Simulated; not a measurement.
# P6Sn2, r2SCAN: a self-consistent calculation at fixed positions

Program: an electronic-structure code (development build), plane waves with its own PAW datasets. The cell is strained, with displaced atoms. It was generated, and needn't be a real material.

## Input

Lengths are in Å, energies in eV and positions fractional. Keys for the starting density, mixing and convergence are left out.

```yaml
crystal:
  lattice:
    - [3.709078, 2.080913, 3.5811]
    - [-3.708026, 2.064367, 3.59005]
    - [-0.013803, -4.183242, 3.60865]
  atoms:
    - { symbol: P, position: [0.804876, 0.223625, 0.817515] }
    - { symbol: P, position: [0.804815, 0.791247, 0.255565] }
    - { symbol: P, position: [0.254609, 0.768049, 0.776224] }
    - { symbol: P, position: [0.198014, 0.766115, 0.240022] }
    - { symbol: P, position: [0.753622, 0.227313, 0.217448] }
    - { symbol: P, position: [0.185123, 0.181888, 0.764137] }
    - { symbol: Sn, position: [0.244235, 0.264171, 0.243815] }
    - { symbol: Sn, position: [0.752655, 0.739645, 0.753875] }
kpoints:
  mp_grid: { grid: [4, 4, 4], shift: [0.0, 0.0, 0.5] }
magnetization:
  spin_polarized: false
scf:
  occupations: { method: gaussian, width: 0.196 }
  lower_state_search: "off"
hamiltonian:
  pseudopotentials: { kind: paw }
  xc: r2scan
total_charge: 2
basis:
  ecutwfc: 500
```

## Result

- Free energy: -16647.8877 eV per cell, -2080.9860 eV per atom (its zero depends on the PAW datasets)
- Energy extrapolated to zero smearing: -16647.8656 eV per cell
- Valence electrons: 56
- k-points at the start of the run: 32
- Spin: not polarised

Electrons near each atom are the smooth valence density's integral over a sphere (radii in Å: P 1.39, Sn 1.40). The spheres may overlap, only waves up to 11 Å⁻¹ are summed, and the values aren't ionic charges.

| Atom | Electrons |
|---|---|
| P 1 | 4.66 |
| P 2 | 4.43 |
| P 3 | 4.24 |
| P 4 | 4.36 |
| P 5 | 4.39 |
| P 6 | 4.57 |
| Sn 7 | 11.97 |
| Sn 8 | 11.97 |

Long-wave Fourier components of the smooth valence density, as its integral over the cell times exp(-iG·r), in electrons:

| h k l | d, Å | Re | Im |
|---|---|---|---|
| 1 0 0 | 5.485 | 5.58 | 0.08 |
| 0 1 0 | 5.479 | 2.52 | 0.25 |
| 0 0 1 | 5.428 | 3.89 | -0.27 |
| 0 1 1 | 4.132 | -14.4 | -0.80 |
| 1 0 1 | 4.117 | -13.8 | 0.35 |
| 1 1 0 | 4.069 | -13.1 | -0.37 |
| 1 -1 0 | 3.708 | 14.5 | 0.53 |
| 1 0 -1 | 3.642 | 14.4 | 0.67 |
| 0 1 -1 | 3.628 | 14.6 | -1.98 |
| 1 1 1 | 3.593 | 6.96 | -0.16 |
| 1 -1 -1 | 3.069 | -1.33 | 0.19 |
| 1 -1 1 | 3.055 | -0.34 | 0.59 |
| 1 1 -1 | 2.998 | -3.30 | -0.39 |
| 2 0 0 | 2.742 | -21.7 | -0.24 |

This state isn't known to be the ground state.
